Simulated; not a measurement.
# Ga2CaCu2, r2SCAN: a self-consistent calculation at fixed positions

Program: an electronic-structure code (development build), plane waves with its own PAW datasets. The cell is a known structure type with other elements put in, then strained and with its atoms displaced. It was generated, and needn't be a real material.

## Input

Lengths are in Å, energies in eV and positions fractional. Keys for the starting density, mixing and convergence are left out.

```yaml
crystal:
  lattice:
    - [0.013962, 4.300294, -0.008726]
    - [4.016155, 0.013962, 0.034051]
    - [1.972915, 2.167927, -5.025932]
  atoms:
    - { symbol: Ga, position: [0.426895, 0.424709, 0.211155] }
    - { symbol: Ga, position: [0.62899, 0.638279, 0.752493] }
    - { symbol: Ca, position: [0.018999, 0.977329, 0.992652] }
    - { symbol: Cu, position: [0.748, 0.284287, 0.47504] }
    - { symbol: Cu, position: [0.245561, 0.760823, 0.534698] }
kpoints:
  mp_grid: { grid: [5, 5, 4], shift: [0.0, 0.5, 0.0] }
magnetization:
  spin_polarized: false
scf:
  occupations: { method: fermi_dirac }
  lower_state_search: "off"
hamiltonian:
  pseudopotentials: { kind: paw }
  xc: r2scan
basis:
  ecutwfc: 500
```

## Result

- Free energy: -22665.8462 eV per cell, -4533.1692 eV per atom (its zero depends on the PAW datasets)
- Energy extrapolated to zero smearing: -22665.8077 eV per cell
- Valence electrons: 74
- k-points at the start of the run: 51
- Spin: not polarised

Electrons near each atom are the smooth valence density's integral over a sphere (radii in Å: Ga 1.40, Ca 1.40, Cu 1.40). The spheres may overlap, only waves up to 11 Å⁻¹ are summed, and the values aren't ionic charges.

| Atom | Electrons |
|---|---|
| Ga 1 | 12.24 |
| Ga 2 | 12.37 |
| Ca 3 | 8.46 |
| Cu 4 | 18.59 |
| Cu 5 | 18.58 |

Long-wave Fourier components of the smooth valence density, as its integral over the cell times exp(-iG·r), in electrons:

| h k l | d, Å | Re | Im |
|---|---|---|---|
| 0 0 1 | 5.038 | -23.0 | 1.74 |
| 1 0 1 | 3.961 | -1.73 | 0.31 |
| 1 0 0 | 3.949 | -9.42 | 2.11 |
| 0 1 0 | 3.752 | -11.4 | 4.43 |
| 0 1 1 | 3.709 | -11.6 | 3.08 |
| 1 1 1 | 2.945 | -5.72 | 0.15 |
| 1 -1 0 | 2.925 | -5.20 | -5.67 |
| 1 0 2 | 2.652 | 5.68 | 0.81 |
| 1 0 -1 | 2.642 | 7.39 | -3.43 |
| 0 1 -1 | 2.598 | 20.0 | -2.93 |
| 0 1 2 | 2.555 | 22.3 | -0.19 |
| 1 1 0 | 2.553 | 35.4 | -4.72 |
| 1 -1 1 | 2.546 | 31.9 | 2.60 |
| 1 1 2 | 2.532 | 29.8 | -4.08 |

This state isn't known to be the ground state.
